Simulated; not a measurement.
# P12Fe4, r2SCAN +U: a self-consistent calculation at fixed positions

Program: an electronic-structure code (development build), plane waves with its own PAW datasets. The cell is a known structure type with other elements put in, then strained and with its atoms displaced. It was generated, and needn't be a real material.

## Input

Lengths are in Å, energies in eV and positions fractional. Keys for the starting density, mixing and convergence are left out.

```yaml
crystal:
  lattice:
    - [6.276236, 0.008473, 0.045892]
    - [0.008473, 6.329075, -0.016466]
    - [0.048238, -0.017308, 6.660582]
  atoms:
    - { symbol: P, position: [0.020138, 0.465358, 0.031827] }
    - { symbol: P, position: [0.983859, 0.484931, 0.479436] }
    - { symbol: P, position: [0.505888, 0.021886, 0.486687] }
    - { symbol: P, position: [0.502961, 0.989128, 0.995661] }
    - { symbol: Fe, position: [0.325905, 0.330133, 0.009719] }
    - { symbol: Fe, position: [0.154148, 0.8512, 0.4864] }
    - { symbol: Fe, position: [0.63876, 0.658866, 0.025087] }
    - { symbol: Fe, position: [0.841264, 0.1532, 0.487452] }
    - { symbol: P, position: [0.172938, 0.1677, 0.239569] }
    - { symbol: P, position: [0.34296, 0.652729, 0.783544] }
    - { symbol: P, position: [0.880733, 0.835596, 0.272635] }
    - { symbol: P, position: [0.614217, 0.300071, 0.736698] }
    - { symbol: P, position: [0.659827, 0.344328, 0.221979] }
    - { symbol: P, position: [0.831327, 0.837206, 0.745297] }
    - { symbol: P, position: [0.32441, 0.63024, 0.247573] }
    - { symbol: P, position: [0.15772, 0.144132, 0.74625] }
kpoints:
  mp_grid: { grid: [3, 3, 3], shift: [0.0, 0.0, 0.5] }
magnetization:
  spin_polarized: false
scf:
  occupations: { method: fermi_dirac, width: 0.1136 }
  lower_state_search: "off"
hamiltonian:
  pseudopotentials: { kind: paw }
  xc: r2scan
  hubbard:
    projectors: all-electron-ortho-atomic
    sites: [{ species: Fe, l: d, u: 2.6, j: 0.73 }]
basis:
  ecutwfc: 500
```

## Result

- Free energy: -27034.0282 eV per cell, -1689.6268 eV per atom (its zero depends on the PAW datasets)
- Energy extrapolated to zero smearing: -27033.7197 eV per cell
- Valence electrons: 124
- k-points at the start of the run: 14
- Spin: not polarised

Electrons near each atom are the smooth valence density's integral over a sphere (radii in Å: P 1.39, Fe 1.40). The spheres may overlap, only waves up to 11 Å⁻¹ are summed, and the values aren't ionic charges.

| Atom | Electrons |
|---|---|
| P 1 | 4.56 |
| P 2 | 4.32 |
| P 3 | 4.39 |
| P 4 | 4.38 |
| Fe 5 | 16.60 |
| Fe 6 | 15.96 |
| Fe 7 | 15.92 |
| Fe 8 | 16.13 |
| P 9 | 4.59 |
| P 10 | 4.20 |
| P 11 | 4.39 |
| P 12 | 4.29 |
| P 13 | 4.35 |
| P 14 | 4.15 |
| P 15 | 4.38 |
| P 16 | 4.22 |

Eigenvalues of the Hubbard occupation matrices (for one spin):

- Fe 5 3d: 0.61 0.66 0.72 0.75 0.81
- Fe 6 3d: 0.52 0.59 0.76 0.81 0.83
- Fe 7 3d: 0.48 0.57 0.75 0.82 0.88
- Fe 8 3d: 0.58 0.67 0.69 0.75 0.83

Long-wave Fourier components of the smooth valence density, as its integral over the cell times exp(-iG·r), in electrons:

| h k l | d, Å | Re | Im |
|---|---|---|---|
| 0 0 1 | 6.660 | 0.60 | -7.20 |
| 0 1 0 | 6.329 | 2.20 | -2.92 |
| 1 0 0 | 6.276 | -0.18 | -2.98 |
| 1 0 1 | 4.601 | -30.6 | -5.44 |
| 0 1 -1 | 4.600 | -31.4 | -3.00 |
| 0 1 1 | 4.576 | -29.6 | 2.34 |
| 1 0 -1 | 4.535 | -31.1 | -1.84 |
| 1 1 0 | 4.462 | 10.4 | 0.50 |
| 1 -1 0 | 4.450 | 12.9 | 1.82 |
| 1 -1 1 | 3.724 | 33.5 | 2.86 |
| 1 1 1 | 3.719 | -36.9 | -2.89 |
| 1 1 -1 | 3.696 | -33.8 | -1.78 |
| 1 -1 -1 | 3.676 | 33.8 | 4.95 |
| 0 0 2 | 3.330 | 39.4 | -1.29 |

This state isn't known to be the ground state.
